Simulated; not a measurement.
# Bi4P4O16, r2SCAN: a self-consistent calculation at fixed positions

Program: an electronic-structure code (development build), plane waves with its own PAW datasets. The cell is a slab in vacuum. It was generated, and needn't be a real material.

## Input

Lengths are in Å, energies in eV and positions fractional. Keys for the starting density, mixing and convergence are left out.

```yaml
crystal:
  lattice:
    - [4.745106, 0.0, 0.0]
    - [-0.045211, -6.888578, 0.0]
    - [0.0, 0.0, 24.99772254]
  atoms:
    - { symbol: Bi, position: [0.143465, 0.250321, 0.34003098] }
    - { symbol: Bi, position: [0.045183, 0.229689, 0.52932231] }
    - { symbol: Bi, position: [0.741831, 0.72365, 0.47698254] }
    - { symbol: Bi, position: [0.63943, 0.726593, 0.65996902] }
    - { symbol: P, position: [0.261291, 0.739988, 0.3811099] }
    - { symbol: P, position: [0.179595, 0.724447, 0.56935056] }
    - { symbol: P, position: [0.621833, 0.24296, 0.43037337] }
    - { symbol: P, position: [0.536095, 0.205364, 0.61955506] }
    - { symbol: O, position: [0.165217, 0.744003, 0.4404384] }
    - { symbol: O, position: [0.076495, 0.706764, 0.62795258] }
    - { symbol: O, position: [0.733945, 0.244189, 0.37623829] }
    - { symbol: O, position: [0.635489, 0.217257, 0.5609625] }
    - { symbol: O, position: [0.309079, 0.237619, 0.42658005] }
    - { symbol: O, position: [0.216305, 0.211456, 0.61328334] }
    - { symbol: O, position: [0.588384, 0.742295, 0.387608] }
    - { symbol: O, position: [0.478223, 0.71434, 0.57821347] }
    - { symbol: O, position: [0.159807, 0.568349, 0.35324331] }
    - { symbol: O, position: [0.05667, 0.546907, 0.54235164] }
    - { symbol: O, position: [0.744849, 0.067698, 0.46352173] }
    - { symbol: O, position: [0.642854, 0.031484, 0.65152023] }
    - { symbol: O, position: [0.752367, 0.409409, 0.4613202] }
    - { symbol: O, position: [0.638207, 0.38335, 0.65011617] }
    - { symbol: O, position: [0.14466, 0.926923, 0.35390432] }
    - { symbol: O, position: [0.039829, 0.894822, 0.53907025] }
kpoints:
  mp_grid: { grid: [4, 3, 1], shift: [0.0, 0.0, 0.0] }
magnetization:
  spin_polarized: false
scf:
  occupations: { method: fermi_dirac }
  lower_state_search: "off"
hamiltonian:
  pseudopotentials: { kind: paw }
  xc: r2scan
efield:
  axis: 3
  dipole_correction: true
basis:
  ecutwfc: 500
```

## Result

- Free energy: -61782.2750 eV per cell, -2574.2615 eV per atom (its zero depends on the PAW datasets)
- Energy extrapolated to zero smearing: -61782.2750 eV per cell
- Valence electrons: 176
- k-points at the start of the run: 7
- Spin: not polarised

Electrons near each atom are the smooth valence density's integral over a sphere (radii in Å: Bi 1.40, P 1.39, O 0.95). The spheres may overlap, only waves up to 11 Å⁻¹ are summed, and the values aren't ionic charges.

| Atom | Electrons |
|---|---|
| Bi 1 | 12.59 |
| Bi 2 | 12.71 |
| Bi 3 | 12.60 |
| Bi 4 | 12.63 |
| P 5 | 9.92 |
| P 6 | 10.42 |
| P 7 | 10.47 |
| P 8 | 9.94 |
| O 9 | 5.92 |
| O 10 | 5.92 |
| O 11 | 6.04 |
| O 12 | 5.97 |
| O 13 | 5.95 |
| O 14 | 5.93 |
| O 15 | 5.87 |
| O 16 | 6.06 |
| O 17 | 6.02 |
| O 18 | 6.01 |
| O 19 | 5.91 |
| O 20 | 5.96 |
| O 21 | 6.01 |
| O 22 | 5.92 |
| O 23 | 5.88 |
| O 24 | 5.94 |

Long-wave Fourier components of the smooth valence density, as its integral over the cell times exp(-iG·r), in electrons:

| h k l | d, Å | Re | Im |
|---|---|---|---|
| 0 0 1 | 24.998 | -138 | 1.37 |
| 0 0 2 | 12.499 | 52.7 | -1.54 |
| 0 0 3 | 8.333 | 19.0 | 0.60 |
| 0 1 0 | 6.889 | -1.32 | -0.47 |
| 0 1 1 | 6.641 | -9.89 | 0.27 |
| 0 1 -1 | 6.641 | 11.8 | 0.46 |
| 0 0 4 | 6.249 | -36.6 | 0.14 |
| 0 1 2 | 6.033 | 8.99 | -0.30 |
| 0 1 -2 | 6.033 | -9.39 | -0.03 |
| 0 1 3 | 5.309 | 3.58 | 0.66 |
| 0 1 -3 | 5.309 | -4.02 | -0.53 |
| 0 0 5 | 5.000 | 9.04 | 0.34 |
| 1 0 0 | 4.745 | 8.08 | 5.98 |
| 1 0 1 | 4.662 | -26.6 | -21.2 |

This state isn't known to be the ground state.
